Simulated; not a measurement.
# ThS2, r2SCANh: a self-consistent calculation at fixed positions

Program: an electronic-structure code (development build), plane waves with its own PAW datasets. The cell is a known structure type with other elements put in, at an estimated volume. It was generated, and needn't be a real material.

## Input

Lengths are in Å, energies in eV and positions fractional. Keys for the starting density, mixing and convergence are left out.

```yaml
crystal:
  lattice:
    - [1.920163, 3.325816, 0.0]
    - [-1.920163, 3.325816, 0.0]
    - [0.0, 0.0, 6.261007]
  atoms:
    - { symbol: Th, position: [0.0, 0.0, 0.0] }
    - { symbol: S, position: [0.3333, 0.3334, 0.25] }
    - { symbol: S, position: [0.6667, 0.6666, 0.75] }
kpoints:
  mp_grid: { grid: [3, 3, 2], shift: [0, 0, 0] }
magnetization:
  spin_polarized: false
scf:
  occupations: { method: methfessel_paxton, width: 0.2654 }
hamiltonian:
  pseudopotentials: { kind: paw }
  xc: r2scanh
basis:
  ecutwfc: 500
```

## Result

The hybrid ran on the mesh above. Its free energy and density were then corrected to a 5×5×3 mesh, by adding the change that an r2SCAN run showed between the two meshes.

- Free energy: -15060.4416 eV per cell, -5020.1472 eV per atom (its zero depends on the PAW datasets)
- Valence electrons: 24
- k-points at the start of the run: 8
- Spin: not polarised

Electrons near each atom are the smooth valence density's integral over a sphere (radii in Å: Th 1.40, S 1.32). The spheres may overlap, only waves up to 11 Å⁻¹ are summed, and the values aren't ionic charges.

| Atom | Electrons |
|---|---|
| Th 1 | 8.63 |
| S 2 | 5.50 |
| S 3 | 5.50 |

Long-wave Fourier components of the smooth valence density, as the integral over the cell of the density times exp(-iG·r), in electrons:

| h k l | d, Å | Re | Im |
|---|---|---|---|
| 0 0 1 | 6.261 | 8.84 | 0.00 |
| 0 1 0 | 3.326 | 1.42 | 0.00 |
| 1 0 0 | 3.326 | 1.42 | 0.00 |
| 1 1 0 | 3.326 | 1.42 | 0.00 |
| 0 0 2 | 3.131 | -1.50 | 0.00 |
| 0 1 1 | 2.937 | -0.88 | 0.00 |
| 0 1 -1 | 2.937 | 8.09 | 0.00 |
| 1 0 1 | 2.937 | -0.88 | 0.00 |
| 1 0 -1 | 2.937 | 8.10 | 0.00 |
| 1 1 1 | 2.937 | 8.10 | 0.00 |
| 1 1 -1 | 2.937 | -0.88 | 0.00 |
| 0 1 2 | 2.280 | 2.99 | 0.00 |
| 0 1 -2 | 2.280 | 3.62 | 0.00 |
| 1 0 2 | 2.280 | 2.99 | 0.00 |

This state isn't known to be the ground state.
